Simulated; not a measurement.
# Mn2Cs2C6O6, r2SCAN: a self-consistent calculation at fixed positions

Program: an electronic-structure code (development build), plane waves with its own PAW datasets. The cell is a known structure type with other elements put in, at an estimated volume. It was generated, and needn't be a real material.

## Input

Lengths are in Å, energies in eV and positions fractional. Keys for the starting density, mixing and convergence are left out.

```yaml
crystal:
  lattice:
    - [0.0, 5.263412, 5.263412]
    - [5.263412, 0.0, 5.263412]
    - [5.263412, 5.263412, 0.0]
  atoms:
    - { symbol: Mn, position: [0.0, 0.0, 0.0] }
    - { symbol: Mn, position: [0.5, 0.5, 0.5] }
    - { symbol: Cs, position: [0.25, 0.25, 0.25] }
    - { symbol: Cs, position: [0.75, 0.75, 0.75] }
    - { symbol: C, position: [0.68214, 0.31786, 0.31786] }
    - { symbol: C, position: [0.31786, 0.68214, 0.31786] }
    - { symbol: C, position: [0.31786, 0.68214, 0.68214] }
    - { symbol: C, position: [0.68214, 0.31786, 0.68214] }
    - { symbol: C, position: [0.31786, 0.31786, 0.68214] }
    - { symbol: C, position: [0.68214, 0.68214, 0.31786] }
    - { symbol: O, position: [0.79359, 0.20641, 0.20641] }
    - { symbol: O, position: [0.20641, 0.79359, 0.20641] }
    - { symbol: O, position: [0.20641, 0.79359, 0.79359] }
    - { symbol: O, position: [0.79359, 0.20641, 0.79359] }
    - { symbol: O, position: [0.20641, 0.20641, 0.79359] }
    - { symbol: O, position: [0.79359, 0.79359, 0.20641] }
kpoints:
  mp_grid: { grid: [3, 3, 3], shift: [0.0, 0.0, 0.0] }
magnetization:
  spin_polarized: false
scf:
  occupations: { method: tetrahedron }
  lower_state_search: "off"
hamiltonian:
  pseudopotentials: { kind: paw }
  xc: r2scan
basis:
  ecutwfc: 500
```

## Result

- Free energy: -24087.5438 eV per cell, -1505.4715 eV per atom (its zero depends on the PAW datasets)
- Valence electrons: 108
- k-points at the start of the run: 4
- Spin: not polarised

Electrons near each atom are the smooth valence density's integral over a sphere (radii in Å: Mn 1.40, Cs 1.40, C 1.06, O 0.95). The spheres may overlap, only waves up to 11 Å⁻¹ are summed, and the values aren't ionic charges.

| Atom | Electrons |
|---|---|
| Mn 1 | 14.28 |
| Mn 2 | 16.17 |
| Cs 3 | 6.66 |
| Cs 4 | 6.66 |
| C 5 | 4.80 |
| C 6 | 4.80 |
| C 7 | 4.80 |
| C 8 | 4.80 |
| C 9 | 4.80 |
| C 10 | 4.80 |
| O 11 | 6.04 |
| O 12 | 6.04 |
| O 13 | 6.04 |
| O 14 | 6.04 |
| O 15 | 6.04 |
| O 16 | 6.04 |

Long-wave Fourier components of the smooth valence density, as its integral over the cell times exp(-iG·r), in electrons:

| h k l | d, Å | Re | Im |
|---|---|---|---|
| 0 0 1 | 6.078 | 0.30 | 0.00 |
| 0 1 0 | 6.078 | 0.30 | 0.00 |
| 1 0 0 | 6.078 | 0.30 | 0.00 |
| 1 1 1 | 6.078 | 0.30 | 0.00 |
| 0 1 1 | 5.263 | 35.8 | 0.00 |
| 1 0 1 | 5.263 | 35.8 | 0.00 |
| 1 1 0 | 5.263 | 35.8 | 0.00 |
| 1 2 1 | 3.722 | 23.4 | 0.00 |
| 2 1 1 | 3.722 | 23.4 | 0.00 |
| 0 1 -1 | 3.722 | 23.4 | 0.00 |
| 1 0 -1 | 3.722 | 23.4 | 0.00 |
| 1 1 2 | 3.722 | 23.4 | 0.00 |
| 1 -1 0 | 3.722 | 23.4 | 0.00 |
| 1 1 -1 | 3.174 | -1.14 | 0.00 |

This state isn't known to be the ground state.
